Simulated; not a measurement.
# Au6C3, r2SCAN: a self-consistent calculation at fixed positions

Program: an electronic-structure code (development build), plane waves with its own PAW datasets. The cell is a known structure type with other elements put in, then strained and with its atoms displaced. It was generated, and needn't be a real material.

## Input

Lengths are in Å, energies in eV and positions fractional. Keys for the starting density, mixing and convergence are left out.

```yaml
crystal:
  lattice:
    - [3.235897, 5.50403, -0.068414]
    - [-3.250506, 5.512464, 0.029098]
    - [-0.051533, -0.011996, 3.445091]
  atoms:
    - { symbol: Au, position: [0.274106, 0.712309, 0.003901] }
    - { symbol: Au, position: [0.742097, 0.00578, 0.982301] }
    - { symbol: Au, position: [0.010552, 0.279335, 0.034697] }
    - { symbol: Au, position: [0.595423, 0.386279, 0.517105] }
    - { symbol: Au, position: [0.402102, 0.006057, 0.515359] }
    - { symbol: Au, position: [0.002643, 0.60883, 0.502187] }
    - { symbol: C, position: [0.337102, 0.320798, 0.00377] }
    - { symbol: C, position: [0.6601, 0.679728, 0.003023] }
    - { symbol: C, position: [0.014963, 0.001156, 0.510298] }
kpoints:
  mp_grid: { grid: [3, 3, 5], shift: [0.5, 0.5, 0.0] }
magnetization:
  spin_polarized: false
scf:
  occupations: { method: fermi_dirac, width: 0.0342 }
  lower_state_search: "off"
hamiltonian:
  pseudopotentials: { kind: paw }
  xc: r2scan
basis:
  ecutwfc: 500
```

## Result

- Free energy: -79720.3748 eV per cell, -8857.8194 eV per atom (its zero depends on the PAW datasets)
- Energy extrapolated to zero smearing: -79720.3661 eV per cell
- Valence electrons: 126
- k-points at the start of the run: 23
- Spin: not polarised

Electrons near each atom are the smooth valence density's integral over a sphere (radii in Å: Au 1.40, C 1.06). The spheres may overlap, only waves up to 11 Å⁻¹ are summed, and the values aren't ionic charges.

| Atom | Electrons |
|---|---|
| Au 1 | 18.02 |
| Au 2 | 18.04 |
| Au 3 | 18.02 |
| Au 4 | 17.92 |
| Au 5 | 17.90 |
| Au 6 | 17.94 |
| C 7 | 3.41 |
| C 8 | 3.30 |
| C 9 | 3.38 |

Long-wave Fourier components of the smooth valence density, as its integral over the cell times exp(-iG·r), in electrons:

| h k l | d, Å | Re | Im |
|---|---|---|---|
| 0 1 0 | 5.595 | 1.25 | -1.79 |
| 1 0 0 | 5.581 | 2.29 | -1.72 |
| 1 1 0 | 5.508 | 1.73 | 5.00 |
| 0 0 1 | 3.444 | 2.19 | 1.20 |
| 1 -1 0 | 3.242 | -23.4 | 1.97 |
| 1 2 0 | 3.199 | -24.3 | 1.42 |
| 2 1 0 | 3.192 | -25.5 | 0.13 |
| 1 0 -1 | 2.970 | 13.6 | 3.94 |
| 0 1 1 | 2.962 | 7.40 | 2.46 |
| 1 1 -1 | 2.929 | 14.3 | -1.42 |
| 1 1 1 | 2.911 | 7.68 | -0.05 |
| 0 1 -1 | 2.904 | 10.0 | -1.62 |
| 1 0 1 | 2.893 | 9.81 | -4.21 |
| 0 2 0 | 2.797 | 5.15 | -2.61 |

This state isn't known to be the ground state.
